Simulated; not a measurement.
# Li4H4FPrSi2Os2, r2SCAN: a self-consistent calculation at fixed positions

Program: an electronic-structure code (development build), plane waves with its own PAW datasets. The cell is a stack of two films. It was generated, and needn't be a real material.

## Input

Lengths are in Å, energies in eV and positions fractional. Keys for the starting density, mixing and convergence are left out.

```yaml
crystal:
  lattice:
    - [4.541425, -0.000607, -0.016789]
    - [-0.425534, -4.508449, 0.000293]
    - [-0.033414, 0.002573, 8.964425]
  atoms:
    - { symbol: Li, position: [0.308273, 0.099049, 0.313185] }
    - { symbol: Li, position: [0.833614, 0.364553, 0.392627] }
    - { symbol: Li, position: [0.217097, 0.612722, 0.127236] }
    - { symbol: Li, position: [0.71083, 0.345527, 0.048834] }
    - { symbol: H, position: [0.010396, 0.708492, 0.343723] }
    - { symbol: H, position: [0.515396, 0.497413, 0.246942] }
    - { symbol: H, position: [0.505813, 0.989486, 0.091248] }
    - { symbol: H, position: [0.983484, 0.160533, 0.186674] }
    - { symbol: F, position: [0.759216, 0.837637, 0.20858] }
    - { symbol: Pr, position: [0.715515, 0.221937, 0.762313] }
    - { symbol: Si, position: [0.222741, 0.717428, 0.882892] }
    - { symbol: Si, position: [0.234627, 0.728388, 0.637245] }
    - { symbol: Os, position: [0.738947, 0.729125, 0.531924] }
    - { symbol: Os, position: [0.240239, 0.240709, 0.526577] }
kpoints:
  mp_grid: { grid: [4, 4, 2], shift: [0.5, 0.0, 0.5] }
magnetization:
  spin_polarized: false
scf:
  occupations: { method: gaussian, width: 0.0376 }
  lower_state_search: standard
hamiltonian:
  pseudopotentials: { kind: paw }
  xc: r2scan
basis:
  ecutwfc: 500
```

## Result

- Free energy: -32708.0408 eV per cell, -2336.2886 eV per atom (its zero depends on the PAW datasets)
- Energy extrapolated to zero smearing: -32708.0355 eV per cell
- Valence electrons: 76
- k-points at the start of the run: 16
- Spin: not polarised

Electrons near each atom are the smooth valence density's integral over a sphere (radii in Å: Li 1.40, H 0.66, F 0.96, Pr 1.40, Si 1.40, Os 1.40). The spheres may overlap, only waves up to 11 Å⁻¹ are summed, and the values aren't ionic charges.

| Atom | Electrons |
|---|---|
| Li 1 | 3.46 |
| Li 2 | 3.70 |
| Li 3 | 2.88 |
| Li 4 | 2.72 |
| H 5 | 0.56 |
| H 6 | 0.58 |
| H 7 | 0.54 |
| H 8 | 0.58 |
| F 9 | 6.63 |
| Pr 10 | 10.39 |
| Si 11 | 3.27 |
| Si 12 | 3.96 |
| Os 13 | 14.78 |
| Os 14 | 14.89 |

Long-wave Fourier components of the smooth valence density, as its integral over the cell times exp(-iG·r), in electrons:

| h k l | d, Å | Re | Im |
|---|---|---|---|
| 0 0 1 | 8.964 | -24.5 | 5.13 |
| 1 0 0 | 4.521 | -0.67 | 10.0 |
| 0 1 0 | 4.508 | 0.60 | -2.12 |
| 0 0 2 | 4.482 | 8.22 | -11.2 |
| 1 0 -1 | 4.049 | -0.70 | 3.82 |
| 0 1 -1 | 4.029 | -6.92 | 3.05 |
| 0 1 1 | 4.027 | 8.32 | 0.27 |
| 1 0 1 | 4.025 | -2.07 | -0.17 |
| 1 -1 0 | 3.354 | 12.0 | -0.63 |
| 1 0 -2 | 3.195 | -0.55 | -8.75 |
| 0 1 -2 | 3.179 | -10.8 | 0.97 |
| 0 1 2 | 3.178 | -0.25 | 0.41 |
| 1 0 2 | 3.171 | 2.50 | -6.85 |
| 1 -1 -1 | 3.146 | -20.6 | 9.68 |

This state isn't known to be the ground state.
